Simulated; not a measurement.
# Ga4Hf8H4, a composed functional: a self-consistent calculation at fixed positions

Program: an electronic-structure code (development build), plane waves with its own PAW datasets. The cell is a known structure type with other elements put in, then strained and with its atoms displaced. It was generated, and needn't be a real material.

## Input

Lengths are in Å, energies in eV and positions fractional. Keys for the starting density, mixing and convergence are left out.

```yaml
crystal:
  lattice:
    - [5.984788, -0.149932, 0.138398]
    - [3.13661, -5.792561, 0.035408]
    - [0.365613, -0.070639, -9.70246]
  atoms:
    - { symbol: Ga, position: [0.349823, 0.725179, 0.430104] }
    - { symbol: Ga, position: [0.906775, 0.765593, 0.085778] }
    - { symbol: Ga, position: [0.638829, 0.291297, 0.582377] }
    - { symbol: Ga, position: [0.051408, 0.267218, 0.924931] }
    - { symbol: Hf, position: [0.967798, 0.791841, 0.417717] }
    - { symbol: Hf, position: [0.271445, 0.760084, 0.067296] }
    - { symbol: Hf, position: [0.037963, 0.228717, 0.575557] }
    - { symbol: Hf, position: [0.713343, 0.245306, 0.937074] }
    - { symbol: Hf, position: [0.474858, 0.640549, 0.637444] }
    - { symbol: Hf, position: [0.937143, 0.642128, 0.863413] }
    - { symbol: Hf, position: [0.582073, 0.354806, 0.35799] }
    - { symbol: Hf, position: [0.051138, 0.368793, 0.138078] }
    - { symbol: H, position: [0.44949, 0.871413, 0.373258] }
    - { symbol: H, position: [0.700105, 0.881599, 0.125494] }
    - { symbol: H, position: [0.608542, 0.097705, 0.635932] }
    - { symbol: H, position: [0.280893, 0.129797, 0.864562] }
kpoints:
  mp_grid: { grid: [4, 3, 2], shift: [0.5, 0.0, 0.0] }
magnetization:
  spin_polarized: false
scf:
  occupations: { method: gaussian, width: 0.1195 }
  lower_state_search: "off"
hamiltonian:
  pseudopotentials: { kind: paw }
  xc:
    exchange: { pbe: { weight: 1.0, kappa: 0.965, mu: 0.1312 } }
    correlation: { pbe: { weight: 1.0, beta: 0.0527 } }
basis:
  ecutwfc: 420
```

## Result

- Free energy: -139860.1334 eV per cell, -8741.2583 eV per atom (its zero depends on the PAW datasets)
- Energy extrapolated to zero smearing: -139860.0735 eV per cell
- Valence electrons: 264
- k-points at the start of the run: 12
- Spin: not polarised

Electrons near each atom are the smooth valence density's integral over a sphere (radii in Å: Ga 1.40, Hf 1.40, H 0.66). The spheres may overlap, only waves up to 11 Å⁻¹ are summed, and the values aren't ionic charges.

| Atom | Electrons |
|---|---|
| Ga 1 | 13.98 |
| Ga 2 | 13.75 |
| Ga 3 | 13.92 |
| Ga 4 | 13.94 |
| Hf 5 | 24.02 |
| Hf 6 | 23.97 |
| Hf 7 | 23.92 |
| Hf 8 | 24.04 |
| Hf 9 | 24.55 |
| Hf 10 | 24.10 |
| Hf 11 | 24.25 |
| Hf 12 | 24.15 |
| H 13 | 0.65 |
| H 14 | 0.96 |
| H 15 | 0.66 |
| H 16 | 0.74 |

Long-wave Fourier components of the smooth valence density, as its integral over the cell times exp(-iG·r), in electrons:

| h k l | d, Å | Re | Im |
|---|---|---|---|
| 0 0 1 | 9.708 | 2.16 | -1.95 |
| 0 1 0 | 5.712 | -49.8 | 0.36 |
| 1 1 0 | 5.410 | 49.6 | -5.53 |
| 1 0 0 | 5.193 | 40.2 | 10.4 |
| 0 1 1 | 4.952 | 5.77 | -2.52 |
| 0 1 -1 | 4.894 | -11.7 | 2.92 |
| 0 0 2 | 4.854 | 63.6 | -1.77 |
| 1 1 1 | 4.765 | -12.3 | 1.55 |
| 1 1 -1 | 4.688 | -58.0 | 9.68 |
| 1 0 1 | 4.590 | 22.1 | -4.42 |
| 1 0 -1 | 4.567 | 53.2 | 4.21 |
| 0 1 2 | 3.723 | 9.22 | 1.45 |
| 0 1 -2 | 3.675 | 12.3 | -3.49 |
| 1 1 2 | 3.648 | -22.0 | 2.85 |

This state isn't known to be the ground state.
